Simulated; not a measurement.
# Bi2Ce2Cs2Se6, r2SCAN: a self-consistent calculation at fixed positions

Program: an electronic-structure code (development build), plane waves with its own PAW datasets. The cell is a known structure type with other elements put in, at an estimated volume. It was generated, and needn't be a real material.

## Input

Lengths are in Å, energies in eV and positions fractional. Keys for the starting density, mixing and convergence are left out.

```yaml
crystal:
  lattice:
    - [4.45206, 0.0, 0.0]
    - [2.22603, -8.027436, 0.0]
    - [0.0, 0.0, -11.524094]
  atoms:
    - { symbol: Bi, position: [0.45588, 0.08824, 0.75] }
    - { symbol: Bi, position: [0.54412, 0.91176, 0.25] }
    - { symbol: Ce, position: [0.0, 0.0, 0.0] }
    - { symbol: Ce, position: [0.0, 0.0, 0.5] }
    - { symbol: Cs, position: [0.74296, 0.51408, 0.75] }
    - { symbol: Cs, position: [0.25704, 0.48592, 0.25] }
    - { symbol: Se, position: [0.37457, 0.25086, 0.94952] }
    - { symbol: Se, position: [0.62543, 0.74914, 0.44952] }
    - { symbol: Se, position: [0.62543, 0.74914, 0.05048] }
    - { symbol: Se, position: [0.37457, 0.25086, 0.55048] }
    - { symbol: Se, position: [0.06201, 0.87598, 0.75] }
    - { symbol: Se, position: [0.93799, 0.12402, 0.25] }
kpoints:
  mp_grid: { grid: [4, 3, 2], shift: [0.5, 0.0, 0.5] }
magnetization:
  spin_polarized: false
scf:
  occupations: { method: fermi_dirac }
  lower_state_search: standard
hamiltonian:
  pseudopotentials: { kind: paw }
  xc: r2scan
basis:
  ecutwfc: 500
```

## Result

- Free energy: -82254.9589 eV per cell, -6854.5799 eV per atom (its zero depends on the PAW datasets)
- Energy extrapolated to zero smearing: -82254.6566 eV per cell
- Valence electrons: 168
- k-points at the start of the run: 6
- Spin: not polarised

Electrons near each atom are the smooth valence density's integral over a sphere (radii in Å: Bi 1.40, Ce 1.40, Cs 1.40, Se 1.40). The spheres may overlap, only waves up to 11 Å⁻¹ are summed, and the values aren't ionic charges.

| Atom | Electrons |
|---|---|
| Bi 1 | 12.89 |
| Bi 2 | 12.89 |
| Ce 3 | 9.26 |
| Ce 4 | 9.26 |
| Cs 5 | 6.68 |
| Cs 6 | 6.68 |
| Se 7 | 15.09 |
| Se 8 | 15.09 |
| Se 9 | 15.09 |
| Se 10 | 15.09 |
| Se 11 | 15.12 |
| Se 12 | 15.12 |

Long-wave Fourier components of the smooth valence density, as its integral over the cell times exp(-iG·r), in electrons:

| h k l | d, Å | Re | Im |
|---|---|---|---|
| 0 1 0 | 8.027 | 49.4 | 0.00 |
| 0 1 1 | 6.587 | 9.91 | 0.00 |
| 0 1 -1 | 6.587 | -9.91 | 0.00 |
| 0 0 2 | 5.762 | -1.80 | 0.00 |
| 0 1 2 | 4.681 | -12.2 | 0.00 |
| 0 1 -2 | 4.681 | -12.2 | 0.00 |
| 1 0 0 | 4.290 | -19.4 | 0.00 |
| 1 1 0 | 4.290 | -19.4 | 0.00 |
| 1 0 1 | 4.021 | 17.2 | 0.00 |
| 1 0 -1 | 4.021 | -17.2 | 0.00 |
| 1 1 1 | 4.021 | -17.2 | 0.00 |
| 1 1 -1 | 4.021 | 17.2 | 0.00 |
| 0 2 0 | 4.014 | -19.3 | 0.00 |
| 0 2 1 | 3.790 | -6.23 | 0.00 |

This state isn't known to be the ground state.
